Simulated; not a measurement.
# F12Mo2Na2, PBE: a self-consistent calculation at fixed positions

Program: an electronic-structure code (development build), plane waves with its own PAW datasets. The cell is strained, with displaced atoms. It was generated, and needn't be a real material.

## Input

Lengths are in Å, energies in eV and positions fractional. Keys for the starting density, mixing and convergence are left out.

```yaml
crystal:
  lattice:
    - [-4.023954, 8.616732, 4.186473]
    - [4.179897, 0.012703, 4.317011]
    - [4.02467, 4.224759, 0.167929]
  atoms:
    - { symbol: F, position: [0.397366, 0.59445, 0.223329] }
    - { symbol: F, position: [0.892373, 0.100741, 0.20897] }
    - { symbol: F, position: [0.10712, 0.893261, 0.21278] }
    - { symbol: F, position: [0.605819, 0.37974, 0.222608] }
    - { symbol: F, position: [0.104531, 0.905278, 0.775912] }
    - { symbol: F, position: [0.606753, 0.391933, 0.79657] }
    - { symbol: F, position: [0.39944, 0.608938, 0.774112] }
    - { symbol: F, position: [0.892328, 0.107664, 0.782727] }
    - { symbol: F, position: [0.104678, 0.308503, 0.7946] }
    - { symbol: F, position: [0.607915, 0.809831, 0.798825] }
    - { symbol: F, position: [0.38606, 0.185967, 0.219115] }
    - { symbol: F, position: [0.894253, 0.69503, 0.199967] }
    - { symbol: Mo, position: [0.996134, 0.998414, 0.012919] }
    - { symbol: Mo, position: [0.49517, 0.47446, 0.008497] }
    - { symbol: Na, position: [0.249201, 0.743721, 0.514282] }
    - { symbol: Na, position: [0.750777, 0.25381, 0.49597] }
kpoints:
  mp_grid: { grid: [2, 4, 4], shift: [0.5, 0.5, 0.0] }
magnetization:
  spin_polarized: false
scf:
  occupations: { method: fermi_dirac }
  lower_state_search: "off"
hamiltonian:
  pseudopotentials: { kind: paw }
  xc: pbe
basis:
  ecutwfc: 420
```

## Result

- Free energy: -22588.6141 eV per cell, -1411.7884 eV per atom (its zero depends on the PAW datasets)
- Energy extrapolated to zero smearing: -22588.3766 eV per cell
- Valence electrons: 130
- k-points at the start of the run: 16
- Spin: not polarised

Electrons near each atom are the smooth valence density's integral over a sphere (radii in Å: F 0.96, Mo 1.40, Na 1.40). The spheres may overlap, only waves up to 11 Å⁻¹ are summed, and the values aren't ionic charges.

| Atom | Electrons |
|---|---|
| F 1 | 6.83 |
| F 2 | 6.96 |
| F 3 | 6.80 |
| F 4 | 6.77 |
| F 5 | 6.83 |
| F 6 | 6.94 |
| F 7 | 6.79 |
| F 8 | 6.77 |
| F 9 | 6.84 |
| F 10 | 6.76 |
| F 11 | 6.91 |
| F 12 | 6.88 |
| Mo 13 | 15.98 |
| Mo 14 | 15.75 |
| Na 15 | 8.22 |
| Na 16 | 8.21 |

Long-wave Fourier components of the smooth valence density, as the integral over the cell of the density times exp(-iG·r), in electrons:

| h k l | d, Å | Re | Im |
|---|---|---|---|
| 1 0 0 | 9.583 | 0.08 | 0.21 |
| 0 1 0 | 5.107 | 0.64 | -2.37 |
| 1 0 1 | 5.020 | 1.15 | 1.53 |
| 0 1 1 | 4.990 | -0.35 | -1.72 |
| 1 1 1 | 4.917 | 24.1 | 1.30 |
| 1 -1 0 | 4.902 | 26.0 | -1.08 |
| 2 0 0 | 4.792 | 23.4 | 0.95 |
| 0 0 1 | 4.658 | 22.5 | -0.82 |
| 2 0 1 | 4.262 | 61.2 | -0.86 |
| 1 1 0 | 4.194 | 62.1 | 2.44 |
| 1 -1 -1 | 4.058 | 61.4 | 0.50 |
| 2 1 1 | 3.942 | 0.70 | -0.78 |
| 2 -1 0 | 3.873 | 0.04 | 0.19 |
| 1 0 -1 | 3.669 | 0.34 | 1.11 |

This state isn't known to be the ground state.
